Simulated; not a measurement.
# Ni2TiGa, PBE: a self-consistent calculation at fixed positions

Program: an electronic-structure code (development build), plane waves with its own PAW datasets. The cell is strained, with displaced atoms. It was generated, and needn't be a real material.

## Input

Lengths are in Å, energies in eV and positions fractional. Keys for the starting density, mixing and convergence are left out.

```yaml
crystal:
  lattice:
    - [-0.119932, 2.87389, 3.084978]
    - [3.019158, -0.092494, 3.057539]
    - [2.92358, 2.750873, 0.003085]
  atoms:
    - { symbol: Ni, position: [0.265062, 0.151413, 0.343741] }
    - { symbol: Ni, position: [0.773926, 0.761439, 0.662472] }
    - { symbol: Ti, position: [0.513641, 0.504438, 0.452811] }
    - { symbol: Ga, position: [0.982103, 0.024513, 0.006068] }
kpoints:
  mp_grid: { grid: [5, 5, 5], shift: [0.0, 0.5, 0.0] }
magnetization:
  spin_polarized: false
scf:
  occupations: { method: fermi_dirac }
  lower_state_search: "off"
hamiltonian:
  pseudopotentials: { kind: paw }
  xc: pbe
basis:
  ecutwfc: 420
```

## Result

- Free energy: -17963.5700 eV per cell, -4490.8925 eV per atom (its zero depends on the PAW datasets)
- Energy extrapolated to zero smearing: -17963.5282 eV per cell
- Valence electrons: 61
- k-points at the start of the run: 63
- Spin: not polarised

Electrons near each atom are the smooth valence density's integral over a sphere (radii in Å: Ni 1.38, Ti 1.40, Ga 1.40). The spheres may overlap, only waves up to 11 Å⁻¹ are summed, and the values aren't ionic charges.

| Atom | Electrons |
|---|---|
| Ni 1 | 17.98 |
| Ni 2 | 17.95 |
| Ti 3 | 11.08 |
| Ga 4 | 12.50 |

Long-wave Fourier components of the smooth valence density, as the integral over the cell of the density times exp(-iG·r), in electrons:

| h k l | d, Å | Re | Im |
|---|---|---|---|
| 1 0 0 | 3.550 | 2.47 | 1.72 |
| 0 1 0 | 3.507 | 11.1 | 1.42 |
| 1 1 1 | 3.359 | 7.41 | -1.47 |
| 0 0 1 | 3.353 | -13.5 | -2.39 |
| 1 1 0 | 3.070 | -8.79 | -5.12 |
| 0 1 1 | 3.025 | -9.80 | -6.54 |
| 1 0 1 | 2.853 | -6.89 | 5.35 |
| 1 0 -1 | 2.163 | 30.4 | -2.78 |
| 1 -1 0 | 2.156 | 31.7 | -6.52 |
| 1 2 1 | 2.147 | 32.3 | 7.73 |
| 2 1 1 | 2.100 | 33.6 | 0.93 |
| 0 1 -1 | 2.079 | 24.4 | 1.37 |
| 1 1 2 | 2.004 | 26.1 | 3.11 |
| 1 -1 -1 | 1.861 | -2.43 | 5.29 |

This state isn't known to be the ground state. Spin polarisation was switched off, and a magnetic state may lie much lower.
